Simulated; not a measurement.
# C2GeH8, BLYP: a self-consistent calculation at fixed positions

Program: an electronic-structure code (development build), plane waves with its own PAW datasets. The system is an isolated atom, molecule or cluster in a periodic box.

## Input

Lengths are in Å, energies in eV and positions fractional. Keys for the starting density, mixing and convergence are left out.

```yaml
crystal:
  lattice:
    - [11.739778, 0.0, 0.0]
    - [0.0, 12.491729, 0.0]
    - [0.0, 0.0, 13.262147]
  atoms:
    - { symbol: C, position: [0.462090318, 0.434362875, 0.62148261] }
    - { symbol: C, position: [0.458971107, 0.426469346, 0.516990412] }
    - { symbol: Ge, position: [0.504615816, 0.571372235, 0.454412122] }
    - { symbol: H, position: [0.435880973, 0.358589736, 0.662241276] }
    - { symbol: H, position: [0.386010369, 0.495521721, 0.649381154] }
    - { symbol: H, position: [0.532553461, 0.461973517, 0.661973051] }
    - { symbol: H, position: [0.38155795, 0.395441929, 0.477745235] }
    - { symbol: H, position: [0.518250034, 0.365721849, 0.49325431] }
    - { symbol: H, position: [0.419798506, 0.641410264, 0.485762033] }
    - { symbol: H, position: [0.500285888, 0.548609962, 0.337758724] }
    - { symbol: H, position: [0.61844205, 0.586567276, 0.48398803] }
kpoints:
  mp_grid: { grid: [1, 1, 1], shift: [0.0, 0.0, 0.0] }
magnetization:
  spin_polarized: false
scf:
  occupations: { method: fermi_dirac }
  lower_state_search: "off"
hamiltonian:
  pseudopotentials: { kind: paw }
  xc: blyp
basis:
  ecutwfc: 420
```

## Result

- Free energy: -4935.5615 eV per cell, -448.6874 eV per atom (its zero depends on the PAW datasets)
- Energy extrapolated to zero smearing: -4935.5615 eV per cell
- Valence electrons: 30
- k-points at the start of the run: 1
- Spin: not polarised

Electrons near each atom are the smooth valence density's integral over a sphere (radii in Å: C 1.06, Ge 1.40, H 0.66). The spheres may overlap, only waves up to 11 Å⁻¹ are summed, and the values aren't ionic charges.

| Atom | Electrons |
|---|---|
| C 1 | 4.71 |
| C 2 | 4.63 |
| Ge 3 | 13.76 |
| H 4 | 0.84 |
| H 5 | 0.75 |
| H 6 | 0.94 |
| H 7 | 0.85 |
| H 8 | 0.90 |
| H 9 | 0.79 |
| H 10 | 0.68 |
| H 11 | 0.78 |

Long-wave Fourier components of the smooth valence density, as its integral over the cell times exp(-iG·r), in electrons:

| h k l | d, Å | Re | Im |
|---|---|---|---|
| 0 0 1 | 13.262 | -25.8 | 0.48 |
| 0 1 0 | 12.492 | -25.6 | 1.84 |
| 1 0 0 | 11.740 | -27.8 | -2.69 |
| 0 1 1 | 9.093 | 25.9 | -2.69 |
| 0 1 -1 | 9.093 | 18.0 | -1.97 |
| 1 0 1 | 8.790 | 25.4 | 1.87 |
| 1 0 -1 | 8.790 | 22.5 | 2.19 |
| 1 1 0 | 8.555 | 22.4 | 0.28 |
| 1 -1 0 | 8.555 | 25.4 | 4.07 |
| 1 1 1 | 7.189 | -24.3 | 0.37 |
| 1 1 -1 | 7.189 | -14.3 | 1.05 |
| 1 -1 1 | 7.189 | -19.2 | -3.47 |
| 1 -1 -1 | 7.189 | -24.2 | -4.42 |
| 0 0 2 | 6.631 | 16.4 | 1.56 |

This state isn't known to be the ground state.
